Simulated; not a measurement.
# Li2Ge2Nd, PBE: a self-consistent calculation at fixed positions

Program: an electronic-structure code (development build), plane waves with its own PAW datasets. The cell is a known structure type with other elements put in, then strained and with its atoms displaced. It was generated, and needn't be a real material.

## Input

Lengths are in Å, energies in eV and positions fractional. Keys for the starting density, mixing and convergence are left out.

```yaml
crystal:
  lattice:
    - [0.023129, 4.187762, 0.021175]
    - [4.149963, 0.023129, -0.009936]
    - [2.098099, 2.080824, -4.806058]
  atoms:
    - { symbol: Li, position: [0.741097, 0.227714, 0.496939] }
    - { symbol: Li, position: [0.266254, 0.739836, 0.498321] }
    - { symbol: Ge, position: [0.367863, 0.407155, 0.215763] }
    - { symbol: Ge, position: [0.590525, 0.659605, 0.720252] }
    - { symbol: Nd, position: [0.004471, 0.984046, 0.990372] }
kpoints:
  mp_grid: { grid: [5, 5, 4], shift: [0.5, 0.5, 0.0] }
magnetization:
  spin_polarized: true
scf:
  occupations: { method: fermi_dirac }
hamiltonian:
  pseudopotentials: { kind: paw }
  xc: pbe
basis:
  ecutwfc: 420
```

## Result

- Free energy: -16332.0680 eV per cell, -3266.4136 eV per atom (its zero depends on the PAW datasets)
- Energy extrapolated to zero smearing: -16332.0006 eV per cell
- Valence electrons: 48
- k-points at the start of the run: 51
- Spin: collinear
- Total spin moment of the cell: about 3.3 μB

Electrons near each atom are the smooth valence density's integral over a sphere (radii in Å: Li 1.40, Ge 1.40, Nd 1.40). The spheres may overlap, only waves up to 11 Å⁻¹ are summed, and the values aren't ionic charges. The spin moments are the program's own, from other spheres that don't overlap.

| Atom | Electrons | Spin moment, μB |
|---|---|---|
| Li 1 | 3.41 | 0.00 |
| Li 2 | 3.47 | 0.00 |
| Ge 3 | 13.14 | -0.01 |
| Ge 4 | 13.23 | -0.01 |
| Nd 5 | 11.57 | 3.17 |

Long-wave Fourier components of the smooth valence density, as its integral over the cell times exp(-iG·r), in electrons:

| h k l | d, Å | Re | Im |
|---|---|---|---|
| 0 0 1 | 4.811 | 5.54 | 0.59 |
| 1 0 0 | 3.854 | -8.56 | -2.44 |
| 1 0 1 | 3.825 | -4.73 | -4.46 |
| 0 1 1 | 3.817 | -7.70 | 1.48 |
| 0 1 0 | 3.804 | -6.48 | 4.11 |
| 1 1 1 | 2.964 | 21.6 | 2.83 |
| 1 -1 0 | 2.931 | 20.4 | 6.03 |
| 1 0 -1 | 2.559 | 16.6 | -1.23 |
| 0 1 2 | 2.544 | 17.0 | 3.42 |
| 1 0 2 | 2.534 | 16.1 | 7.14 |
| 0 1 -1 | 2.532 | 16.3 | -4.73 |
| 1 1 0 | 2.528 | 9.87 | 0.53 |
| 1 1 2 | 2.519 | 7.55 | 1.07 |
| 1 -1 -1 | 2.515 | 10.2 | -1.17 |

This state isn't known to be the ground state. An open f shell has many self-consistent states, and a run often ends in a higher one.
